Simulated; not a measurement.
# Ni2Br4, PBE with spin-orbit coupling: a self-consistent calculation at fixed positions

Program: an electronic-structure code (development build), plane waves with its own PAW datasets. The cell matches entry 9008013 of the Crystallography Open Database, at 0.979 times its volume per atom.

## Input

Lengths are in Å, energies in eV and positions fractional. Keys for the starting density, mixing and convergence are left out.

```yaml
crystal:
  lattice:
    - [0.0, 2.13407271, 12.13902035]
    - [3.69631386, 0.0, 0.0]
    - [0.0, -2.13407271, 6.06951018]
  atoms:
    - { symbol: Ni, position: [0.0, 0.0, 0.0], spin: 2, spin_axis: [0.0, 0.17315, 0.9849] }
    - { symbol: Ni, position: [0.5, 0.5, 0.0], spin: 2, spin_axis: [0.0, 0.17315, 0.9849] }
    - { symbol: Br, position: [0.255, 0.0, 0.255] }
    - { symbol: Br, position: [0.755, 0.5, 0.255] }
    - { symbol: Br, position: [0.245, 0.5, 0.745] }
    - { symbol: Br, position: [0.745, 0.0, 0.745] }
kpoints:
  mp_grid: { grid: [3, 5, 6], shift: [0.5, 0.5, 0.0] }
magnetization:
  noncollinear: true
  spin_orbit: true
scf:
  occupations: { method: fermi_dirac }
hamiltonian:
  pseudopotentials: { kind: paw_fr }
  xc: pbe
basis:
  ecutwfc: 420
```

## Result

- Free energy: -22816.5115 eV per cell, -3802.7519 eV per atom (its zero depends on the PAW datasets)
- Energy extrapolated to zero smearing: -22816.5066 eV per cell
- Valence electrons: 64
- k-points at the start of the run: 30
- Spin: spinor wavefunctions
- Total spin moment of the cell: about (0.0, 1.2, 3.8) μB

Electrons near each atom are the smooth valence density's integral over a sphere (radii in Å: Ni 1.38, Br 1.40). The spheres may overlap, only waves up to 11 Å⁻¹ are summed, and the values aren't ionic charges. The spin moments are the program's own, under a smooth weight round each atom that overlaps its neighbours', so an atom can show some of a neighbour's spin and they needn't add up to the total.

| Atom | Electrons | Spin moment (x, y, z), μB |
|---|---|---|
| Ni 1 | 17.26 | 0.00, 0.42, 1.29 |
| Ni 2 | 17.26 | 0.00, 0.42, 1.29 |
| Br 3 | 6.07 | 0.00, 0.06, 0.19 |
| Br 4 | 6.07 | 0.00, 0.06, 0.19 |
| Br 5 | 6.07 | 0.00, 0.06, 0.19 |
| Br 6 | 6.07 | 0.00, 0.06, 0.19 |

Long-wave Fourier components of the smooth valence density, as its integral over the cell times exp(-iG·r), in electrons:

| h k l | d, Å | Re | Im |
|---|---|---|---|
| 2 0 1 | 6.069 | 35.2 | 0.00 |
| 0 0 1 | 3.153 | 27.2 | 0.00 |
| 1 1 0 | 3.153 | 27.2 | 0.00 |
| 1 -1 0 | 3.153 | 27.2 | 0.00 |
| 4 0 2 | 3.035 | 15.9 | 0.00 |
| 2 0 0 | 3.020 | 15.6 | 0.00 |
| 1 1 1 | 3.020 | 15.6 | 0.00 |
| 1 -1 1 | 3.020 | 15.6 | 0.00 |
| 2 0 2 | 2.619 | 33.5 | 0.00 |
| 3 1 1 | 2.619 | 33.5 | 0.00 |
| 3 -1 1 | 2.619 | 33.5 | 0.00 |
| 4 0 1 | 2.404 | 22.8 | 0.00 |
| 3 1 2 | 2.404 | 22.8 | 0.00 |
| 3 -1 2 | 2.404 | 22.8 | 0.00 |

This state isn't known to be the ground state.
